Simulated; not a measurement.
# Pd2F4, PBE +U: a self-consistent calculation at fixed positions

Program: an electronic-structure code (development build), plane waves with its own PAW datasets. The cell is a known structure type with other elements put in, at an estimated volume. It was generated, and needn't be a real material.

## Input

Lengths are in Å, energies in eV and positions fractional. Keys for the starting density, mixing and convergence are left out.

```yaml
crystal:
  lattice:
    - [5.13597054, 0.0, 0.0]
    - [0.0, 5.13597054, 0.0]
    - [0.0, 0.0, 3.37613885]
  atoms:
    - { symbol: Pd, position: [0.0, 0.0, 0.0], spin: 2.0 }
    - { symbol: Pd, position: [0.5, 0.5, 0.5], spin: -2.0 }
    - { symbol: F, position: [0.304, 0.304, 0.0] }
    - { symbol: F, position: [0.696, 0.696, 0.0] }
    - { symbol: F, position: [0.804, 0.196, 0.5] }
    - { symbol: F, position: [0.196, 0.804, 0.5] }
kpoints:
  mp_grid: { grid: [4, 4, 5], shift: [0.5, 0.5, 0.5] }
magnetization:
  spin_polarized: true
scf:
  occupations: { method: fermi_dirac, width: 0.0145 }
hamiltonian:
  pseudopotentials: { kind: paw }
  xc: pbe
  hubbard:
    projectors: all-electron-ortho-atomic
    sites: [{ species: Pd, l: d, u_eff: 2.0 }]
basis:
  ecutwfc: 420
```

## Result

- Free energy: -17173.6374 eV per cell, -2862.2729 eV per atom (its zero depends on the PAW datasets)
- Energy extrapolated to zero smearing: -17173.6374 eV per cell
- Valence electrons: 64
- k-points at the start of the run: 18
- Spin: collinear
- Total spin moment of the cell: about 0.0 μB

Electrons near each atom are the smooth valence density's integral over a sphere (radii in Å: Pd 1.40, F 0.96). The spheres may overlap, only waves up to 11 Å⁻¹ are summed, and the values aren't ionic charges. The spin moments are the program's own, from other spheres that don't overlap.

| Atom | Electrons | Spin moment, μB |
|---|---|---|
| Pd 1 | 16.83 | 1.32 |
| Pd 2 | 16.83 | -1.32 |
| F 3 | 6.66 | -0.07 |
| F 4 | 6.66 | -0.07 |
| F 5 | 6.66 | 0.07 |
| F 6 | 6.66 | 0.07 |

Long-wave Fourier components of the smooth valence density, as its integral over the cell times exp(-iG·r), in electrons:

| h k l | d, Å | Re | Im |
|---|---|---|---|
| 1 1 0 | 3.632 | 28.5 | 0.00 |
| 1 -1 0 | 3.632 | 28.5 | 0.00 |
| 0 1 1 | 2.821 | 14.9 | 0.00 |
| 0 1 -1 | 2.821 | 14.9 | 0.00 |
| 1 0 1 | 2.821 | 14.9 | 0.00 |
| 1 0 -1 | 2.821 | 14.9 | 0.00 |
| 0 2 0 | 2.568 | 4.79 | 0.00 |
| 2 0 0 | 2.568 | 4.79 | 0.00 |
| 1 1 1 | 2.473 | -17.1 | 0.00 |
| 1 1 -1 | 2.473 | -17.1 | 0.00 |
| 1 -1 1 | 2.473 | 17.1 | 0.00 |
| 1 -1 -1 | 2.473 | 17.1 | 0.00 |
| 1 2 0 | 2.297 | 10.7 | 0.00 |
| 1 -2 0 | 2.297 | -10.7 | 0.00 |

This state isn't known to be the ground state.
